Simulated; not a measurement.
# CTm2, r2SCAN: a self-consistent calculation at fixed positions

Program: an electronic-structure code (development build), plane waves with its own PAW datasets. The cell is a crystal's, with a point defect. It was generated, and needn't be a real material.

## Input

Lengths are in Å, energies in eV and positions fractional. Keys for the starting density, mixing and convergence are left out.

```yaml
crystal:
  lattice:
    - [-2.28053, 2.903112, 3.319171]
    - [4.342758, -0.13027, -0.030892]
    - [2.108197, 2.897825, -3.430281]
  atoms:
    - { symbol: C, position: [0.867021, 0.015268, 0.90882], spin: 0.0 }
    - { symbol: Tm, position: [0.70903, 0.228121, 0.238821], spin: 2.0 }
    - { symbol: Tm, position: [0.29511, 0.751434, 0.803403], spin: 2.0 }
kpoints:
  mp_grid: { grid: [4, 5, 4], shift: [0.5, 0.0, 0.0] }
magnetization:
  spin_polarized: true
scf:
  occupations: { method: fermi_dirac }
hamiltonian:
  pseudopotentials: { kind: paw }
  xc: r2scan
basis:
  ecutwfc: 500
```

## Result

- Free energy: -26095.7881 eV per cell, -8698.5960 eV per atom (its zero depends on the PAW datasets)
- Energy extrapolated to zero smearing: -26095.7027 eV per cell
- Valence electrons: 50
- k-points at the start of the run: 40
- Spin: collinear
- Total spin moment of the cell: about 3.7 μB

Electrons near each atom are the smooth valence density's integral over a sphere (radii in Å: C 1.06, Tm 1.40). The spheres may overlap, only waves up to 11 Å⁻¹ are summed, and the values aren't ionic charges. The spin moments are the program's own, from other spheres that don't overlap.

| Atom | Electrons | Spin moment, μB |
|---|---|---|
| C 1 | 3.36 | 0.13 |
| Tm 2 | 20.69 | 1.52 |
| Tm 3 | 20.74 | 1.56 |

Long-wave Fourier components of the smooth valence density, as its integral over the cell times exp(-iG·r), in electrons:

| h k l | d, Å | Re | Im |
|---|---|---|---|
| 0 0 1 | 4.471 | 10.3 | 0.81 |
| 1 0 0 | 4.304 | -7.70 | 2.59 |
| 1 -1 -1 | 3.669 | 2.54 | 1.04 |
| 0 1 0 | 3.617 | 5.39 | -0.09 |
| 1 -1 0 | 3.575 | -31.8 | 5.01 |
| 0 1 1 | 3.375 | -29.5 | 3.48 |
| 1 0 -1 | 3.357 | -30.3 | -3.24 |
| 1 0 1 | 2.895 | 27.4 | -1.65 |
| 0 1 -1 | 2.461 | 28.4 | 4.35 |
| 2 -1 -1 | 2.434 | 27.1 | 2.69 |
| 1 -1 -2 | 2.422 | 28.0 | 4.79 |
| 1 -1 1 | 2.342 | -10.1 | 3.68 |
| 1 1 0 | 2.340 | 26.2 | 2.28 |
| 2 -1 0 | 2.306 | 11.5 | 0.32 |

A later search on this cell and these settings reached a state 2.6 meV per atom lower, so the state above isn't the ground state. An open f shell has many self-consistent states, and a run often ends in a higher one.
